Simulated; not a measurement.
# Sr2B4Ir4, r2SCAN: a self-consistent calculation at fixed positions

Program: an electronic-structure code (development build), plane waves with its own PAW datasets. The cell is strained, with displaced atoms. It was generated, and needn't be a real material.

## Input

Lengths are in Å, energies in eV and positions fractional. Keys for the starting density, mixing and convergence are left out.

```yaml
crystal:
  lattice:
    - [-0.163857, 4.976993, 3.118346]
    - [-0.012122, -4.828106, 2.886036]
    - [5.494723, -0.160952, -3.158738]
  atoms:
    - { symbol: Sr, position: [0.010118, 0.960377, 0.992078] }
    - { symbol: Sr, position: [0.733943, 0.215954, 0.472872] }
    - { symbol: B, position: [0.278777, 0.642069, 0.960508] }
    - { symbol: B, position: [0.659804, 0.274858, 0.992286] }
    - { symbol: B, position: [0.461421, 0.620743, 0.515013] }
    - { symbol: B, position: [0.078866, 0.909373, 0.470363] }
    - { symbol: Ir, position: [0.430158, 0.42162, 0.759877] }
    - { symbol: Ir, position: [0.603961, 0.627607, 0.252137] }
    - { symbol: Ir, position: [0.356513, 0.904805, 0.770639] }
    - { symbol: Ir, position: [0.089217, 0.585098, 0.231977] }
kpoints:
  mp_grid: { grid: [4, 4, 4], shift: [0.5, 0.0, 0.5] }
magnetization:
  spin_polarized: false
scf:
  occupations: { method: methfessel_paxton, width: 0.0956 }
  lower_state_search: "off"
hamiltonian:
  pseudopotentials: { kind: paw }
  xc: r2scan
basis:
  ecutwfc: 500
```

## Result

- Free energy: -55535.7020 eV per cell, -5553.5702 eV per atom (its zero depends on the PAW datasets)
- Energy extrapolated to zero smearing: -55535.7015 eV per cell
- Valence electrons: 100
- k-points at the start of the run: 32
- Spin: not polarised

Electrons near each atom are the smooth valence density's integral over a sphere (radii in Å: Sr 1.40, B 1.15, Ir 1.40). The spheres may overlap, only waves up to 11 Å⁻¹ are summed, and the values aren't ionic charges.

| Atom | Electrons |
|---|---|
| Sr 1 | 8.17 |
| Sr 2 | 8.10 |
| B 3 | 2.88 |
| B 4 | 3.61 |
| B 5 | 2.93 |
| B 6 | 2.95 |
| Ir 7 | 16.23 |
| Ir 8 | 16.23 |
| Ir 9 | 16.61 |
| Ir 10 | 16.29 |

Long-wave Fourier components of the smooth valence density, as its integral over the cell times exp(-iG·r), in electrons:

| h k l | d, Å | Re | Im |
|---|---|---|---|
| 0 0 1 | 5.398 | 4.25 | -0.48 |
| 1 -1 0 | 4.896 | -0.60 | -3.72 |
| 1 0 -1 | 4.826 | -13.1 | 13.0 |
| 0 1 -1 | 4.600 | -10.9 | -12.8 |
| 1 0 0 | 4.585 | -15.3 | -10.6 |
| 0 1 0 | 4.487 | -14.8 | 14.7 |
| 1 -1 -1 | 3.681 | -1.37 | -4.30 |
| 1 -1 1 | 3.575 | 9.89 | -1.26 |
| 1 0 -2 | 3.058 | 17.6 | 18.4 |
| 1 1 -1 | 2.996 | -1.02 | -6.79 |
| 0 1 -2 | 2.969 | 19.4 | -18.4 |
| 0 1 1 | 2.878 | 12.0 | 18.1 |
| 1 0 1 | 2.877 | 17.0 | -20.8 |
| 2 -1 -1 | 2.863 | 2.21 | -4.57 |

This state isn't known to be the ground state.
